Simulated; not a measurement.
# Pr6Ag4, a composed functional: a self-consistent calculation at fixed positions

Program: an electronic-structure code (development build), plane waves with its own PAW datasets. The cell is a known structure type with other elements put in, at an estimated volume. It was generated, and needn't be a real material.

## Input

Lengths are in Å, energies in eV and positions fractional. Keys for the starting density, mixing and convergence are left out.

```yaml
crystal:
  lattice:
    - [8.286112, 0.0, 0.0]
    - [0.0, 8.286112, 0.0]
    - [0.0, 0.0, 4.42167517]
  atoms:
    - { symbol: Pr, position: [0.173, 0.673, 0.5] }
    - { symbol: Pr, position: [0.327, 0.173, 0.5] }
    - { symbol: Pr, position: [0.827, 0.327, 0.5] }
    - { symbol: Pr, position: [0.673, 0.827, 0.5] }
    - { symbol: Ag, position: [0.377, 0.877, 0.0] }
    - { symbol: Ag, position: [0.123, 0.377, 0.0] }
    - { symbol: Ag, position: [0.623, 0.123, 0.0] }
    - { symbol: Ag, position: [0.877, 0.623, 0.0] }
    - { symbol: Pr, position: [0.0, 0.0, 0.0] }
    - { symbol: Pr, position: [0.5, 0.5, 0.0] }
kpoints:
  mp_grid: { grid: [2, 2, 4], shift: [0.5, 0.5, 0.0] }
magnetization:
  spin_polarized: false
scf:
  occupations: { method: fermi_dirac, width: 0.0341 }
  lower_state_search: "off"
hamiltonian:
  pseudopotentials: { kind: paw }
  xc: { exchange: pbe, correlation: pbe }
basis:
  ecutwfc: 420
```

## Result

- Free energy: -71965.3626 eV per cell, -7196.5363 eV per atom (its zero depends on the PAW datasets)
- Energy extrapolated to zero smearing: -71965.1257 eV per cell
- Valence electrons: 154
- k-points at the start of the run: 3
- Spin: not polarised

Electrons near each atom are the smooth valence density's integral over a sphere (radii in Å: Pr 1.40, Ag 1.40). The spheres may overlap, only waves up to 11 Å⁻¹ are summed, and the values aren't ionic charges.

| Atom | Electrons |
|---|---|
| Pr 1 | 10.34 |
| Pr 2 | 10.34 |
| Pr 3 | 10.34 |
| Pr 4 | 10.34 |
| Ag 5 | 18.09 |
| Ag 6 | 18.09 |
| Ag 7 | 18.09 |
| Ag 8 | 18.09 |
| Pr 9 | 10.38 |
| Pr 10 | 10.38 |

Long-wave Fourier components of the smooth valence density, as its integral over the cell times exp(-iG·r), in electrons:

| h k l | d, Å | Re | Im |
|---|---|---|---|
| 1 1 0 | 5.859 | -23.2 | 0.00 |
| 1 -1 0 | 5.859 | -23.2 | 0.00 |
| 0 0 1 | 4.422 | 45.4 | 0.00 |
| 0 2 0 | 4.143 | -0.69 | 0.00 |
| 2 0 0 | 4.143 | -0.69 | 0.00 |
| 1 2 0 | 3.706 | 19.3 | 0.00 |
| 1 -2 0 | 3.706 | -19.3 | 0.00 |
| 2 1 0 | 3.706 | -19.3 | 0.00 |
| 2 -1 0 | 3.706 | 19.3 | 0.00 |
| 1 1 1 | 3.529 | -9.32 | 0.00 |
| 1 1 -1 | 3.529 | -9.32 | 0.00 |
| 1 -1 1 | 3.529 | -9.32 | 0.00 |
| 1 -1 -1 | 3.529 | -9.32 | 0.00 |
| 0 2 1 | 3.023 | 25.3 | 0.00 |

This state isn't known to be the ground state.
